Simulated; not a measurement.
# Rh4Sr2, a composed functional: a self-consistent calculation at fixed positions

Program: an electronic-structure code (development build), plane waves with its own PAW datasets. The cell matches entry 1523824 of the Crystallography Open Database, at 1.037 times its volume per atom.

## Input

Lengths are in Å, energies in eV and positions fractional. Keys for the starting density, mixing and convergence are left out.

```yaml
crystal:
  lattice:
    - [0.0, 3.894687, 3.894687]
    - [3.894687, 0.0, 3.894687]
    - [3.894687, 3.894687, 0.0]
  atoms:
    - { symbol: Rh, position: [0.625, 0.625, 0.625] }
    - { symbol: Rh, position: [0.125, 0.625, 0.625] }
    - { symbol: Rh, position: [0.625, 0.625, 0.125] }
    - { symbol: Rh, position: [0.625, 0.125, 0.625] }
    - { symbol: Sr, position: [0.0, 0.0, 0.0] }
    - { symbol: Sr, position: [0.25, 0.25, 0.25] }
kpoints:
  mp_grid: { grid: [2, 2, 2], shift: [0, 0, 0] }
magnetization:
  spin_polarized: false
scf:
  occupations: { method: cold, width: 0.0102 }
hamiltonian:
  pseudopotentials: { kind: paw }
  xc:
    exchange: pbe
    correlation: pbe
    exx: { coeff: 0.13, omega: 0.203 }
basis:
  ecutwfc: 420
```

## Result

The hybrid ran on the mesh above. Its free energy and density were then corrected to a 4×4×4 mesh, by adding the change that a PBE run showed between the two meshes.

- Free energy: -32707.7344 eV per cell, -5451.2891 eV per atom (its zero depends on the PAW datasets)
- Valence electrons: 88
- k-points at the start of the run: 3
- Spin: not polarised

Electrons near each atom are the smooth valence density's integral over a sphere (radii in Å: Rh 1.40, Sr 1.40). The spheres may overlap, only waves up to 11 Å⁻¹ are summed, and the values aren't ionic charges.

| Atom | Electrons |
|---|---|
| Rh 1 | 16.21 |
| Rh 2 | 16.21 |
| Rh 3 | 16.21 |
| Rh 4 | 16.21 |
| Sr 5 | 8.16 |
| Sr 6 | 8.16 |

Long-wave Fourier components of the smooth valence density, as its integral over the cell times exp(-iG·r), in electrons:

| h k l | d, Å | Re | Im |
|---|---|---|---|
| 0 0 1 | 4.497 | -12.7 | 12.7 |
| 0 1 0 | 4.497 | -12.7 | 12.7 |
| 1 0 0 | 4.497 | -12.7 | 12.7 |
| 1 1 1 | 4.497 | -12.7 | -12.7 |
| 0 1 -1 | 2.754 | 8.11 | 0.00 |
| 1 0 -1 | 2.754 | 8.11 | 0.00 |
| 1 1 2 | 2.754 | 8.11 | 0.00 |
| 1 2 1 | 2.754 | 8.11 | 0.00 |
| 1 -1 0 | 2.754 | 8.11 | 0.00 |
| 2 1 1 | 2.754 | 8.11 | 0.00 |
| 0 1 2 | 2.349 | 15.1 | 15.1 |
| 0 2 1 | 2.349 | 15.1 | 15.1 |
| 1 0 2 | 2.349 | 15.1 | 15.1 |
| 1 1 -1 | 2.349 | 15.1 | -15.1 |

This state isn't known to be the ground state.
